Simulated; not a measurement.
# Mg4O4H4F4, a composed functional: a self-consistent calculation at fixed positions

Program: an electronic-structure code (development build), plane waves with its own PAW datasets. The cell is a known structure type with other elements put in, at an estimated volume, with no exact symmetry. It was generated, and needn't be a real material.

## Input

Lengths are in Å, energies in eV and positions fractional. Keys for the starting density, mixing and convergence are left out.

```yaml
crystal:
  lattice:
    - [10.03392918, 0.09866459, 0.01810169]
    - [0.02992382, 3.07213667, 0.03166319]
    - [0.0083564, 0.04819074, 4.81545471]
  atoms:
    - { symbol: Mg, position: [0.130205, 0.75213, 0.517167] }
    - { symbol: Mg, position: [0.366289, 0.253317, 0.013449] }
    - { symbol: Mg, position: [0.638216, 0.743411, 0.991193] }
    - { symbol: Mg, position: [0.868095, 0.252569, 0.487328] }
    - { symbol: O, position: [0.453544, 0.742382, 0.776155] }
    - { symbol: O, position: [0.047964, 0.250997, 0.280513] }
    - { symbol: O, position: [0.94885, 0.749881, 0.720723] }
    - { symbol: O, position: [0.548954, 0.247333, 0.221567] }
    - { symbol: H, position: [0.92322, 0.751624, 0.90982] }
    - { symbol: H, position: [0.580803, 0.251085, 0.416176] }
    - { symbol: H, position: [0.423176, 0.748031, 0.585059] }
    - { symbol: H, position: [0.075402, 0.26216, 0.092708] }
    - { symbol: F, position: [0.206483, 0.236659, 0.755618] }
    - { symbol: F, position: [0.294845, 0.750878, 0.253081] }
    - { symbol: F, position: [0.698958, 0.25388, 0.759696] }
    - { symbol: F, position: [0.797441, 0.752063, 0.248764] }
kpoints:
  mp_grid: { grid: [2, 6, 4], shift: [0.5, 0.5, 0.0] }
magnetization:
  spin_polarized: false
scf:
  occupations: { method: fermi_dirac }
  lower_state_search: "off"
hamiltonian:
  pseudopotentials: { kind: paw }
  xc:
    exchange: { pbe: { weight: 1.0, kappa: 0.997, mu: 0.2408 } }
    correlation: { pbe: { weight: 1.0, beta: 0.062 } }
basis:
  ecutwfc: 420
```

## Result

- Free energy: -13320.5186 eV per cell, -832.5324 eV per atom (its zero depends on the PAW datasets)
- Energy extrapolated to zero smearing: -13320.5186 eV per cell
- Valence electrons: 96
- k-points at the start of the run: 24
- Spin: not polarised

Electrons near each atom are the smooth valence density's integral over a sphere (radii in Å: Mg 1.40, O 0.95, H 0.66, F 0.96). The spheres may overlap, only waves up to 11 Å⁻¹ are summed, and the values aren't ionic charges.

| Atom | Electrons |
|---|---|
| Mg 1 | 9.58 |
| Mg 2 | 9.58 |
| Mg 3 | 9.70 |
| Mg 4 | 9.60 |
| O 5 | 5.91 |
| O 6 | 5.95 |
| O 7 | 5.96 |
| O 8 | 5.90 |
| H 9 | 1.11 |
| H 10 | 0.99 |
| H 11 | 1.05 |
| H 12 | 1.11 |
| F 13 | 6.77 |
| F 14 | 6.77 |
| F 15 | 6.78 |
| F 16 | 6.77 |

Long-wave Fourier components of the smooth valence density, as its integral over the cell times exp(-iG·r), in electrons:

| h k l | d, Å | Re | Im |
|---|---|---|---|
| 1 0 0 | 10.033 | 0.16 | 0.33 |
| 2 0 0 | 5.016 | -5.17 | -0.07 |
| 0 0 1 | 4.815 | 0.37 | 0.00 |
| 1 0 1 | 4.346 | -23.0 | 0.28 |
| 1 0 -1 | 4.335 | -23.4 | 0.59 |
| 2 0 1 | 3.479 | 1.70 | -0.27 |
| 2 0 -1 | 3.468 | -4.60 | -0.49 |
| 3 0 0 | 3.344 | 0.93 | 0.49 |
| 0 1 0 | 3.071 | -0.25 | 0.02 |
| 1 1 0 | 2.953 | 0.14 | -0.20 |
| 1 -1 0 | 2.921 | 0.95 | -1.17 |
| 3 0 1 | 2.751 | 20.1 | -0.45 |
| 3 0 -1 | 2.743 | 20.7 | -0.35 |
| 2 1 0 | 2.642 | 3.83 | -0.63 |

This state isn't known to be the ground state.
